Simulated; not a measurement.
# KYbS2, PBEsol: a self-consistent calculation at fixed positions

Program: an electronic-structure code (development build), plane waves with its own PAW datasets. The cell matches entry 2020016 of the Crystallography Open Database, at 1.009 times its volume per atom.

## Input

Lengths are in Å, energies in eV and positions fractional. Keys for the starting density, mixing and convergence are left out.

```yaml
crystal:
  lattice:
    - [1.98667837, 1.14701276, 7.29175905]
    - [-1.98667837, 1.14701276, 7.29175905]
    - [0.0, -2.29401548, 7.29175905]
  atoms:
    - { symbol: K, position: [0.0, 0.0, 0.0] }
    - { symbol: Yb, position: [0.5, 0.5, 0.5] }
    - { symbol: S, position: [0.23346, 0.23346, 0.23346] }
    - { symbol: S, position: [0.76654, 0.76654, 0.76654] }
kpoints:
  mp_grid: { grid: [5, 5, 5], shift: [0.0, 0.0, 0.0] }
magnetization:
  spin_polarized: false
scf:
  occupations: { method: fermi_dirac }
  lower_state_search: "off"
hamiltonian:
  pseudopotentials: { kind: paw }
  xc: pbesol
basis:
  ecutwfc: 420
```

## Result

- Free energy: -16968.9710 eV per cell, -4242.2428 eV per atom (its zero depends on the PAW datasets)
- Energy extrapolated to zero smearing: -16968.8700 eV per cell
- Valence electrons: 45
- k-points at the start of the run: 19
- Spin: not polarised

Electrons near each atom are the smooth valence density's integral over a sphere (radii in Å: K 1.40, Yb 1.40, S 1.32). The spheres may overlap, only waves up to 11 Å⁻¹ are summed, and the values aren't ionic charges.

| Atom | Electrons |
|---|---|
| K 1 | 7.86 |
| Yb 2 | 22.02 |
| S 3 | 5.34 |
| S 4 | 5.34 |

Long-wave Fourier components of the smooth valence density, as its integral over the cell times exp(-iG·r), in electrons:

| h k l | d, Å | Re | Im |
|---|---|---|---|
| 1 1 1 | 7.292 | -17.5 | 0.00 |
| 2 2 2 | 3.646 | 18.2 | 0.00 |
| 0 0 1 | 3.399 | -11.2 | 0.00 |
| 0 1 0 | 3.399 | -11.2 | 0.00 |
| 1 0 0 | 3.399 | -11.2 | 0.00 |
| 1 1 0 | 3.282 | 16.6 | 0.00 |
| 0 1 1 | 3.282 | 16.6 | 0.00 |
| 1 0 1 | 3.282 | 16.6 | 0.00 |
| 1 1 2 | 2.913 | 25.6 | 0.00 |
| 1 2 1 | 2.913 | 25.6 | 0.00 |
| 2 1 1 | 2.913 | 25.6 | 0.00 |
| 2 2 1 | 2.705 | -8.62 | 0.00 |
| 1 2 2 | 2.705 | -8.62 | 0.00 |
| 2 1 2 | 2.705 | -8.62 | 0.00 |

This state isn't known to be the ground state.
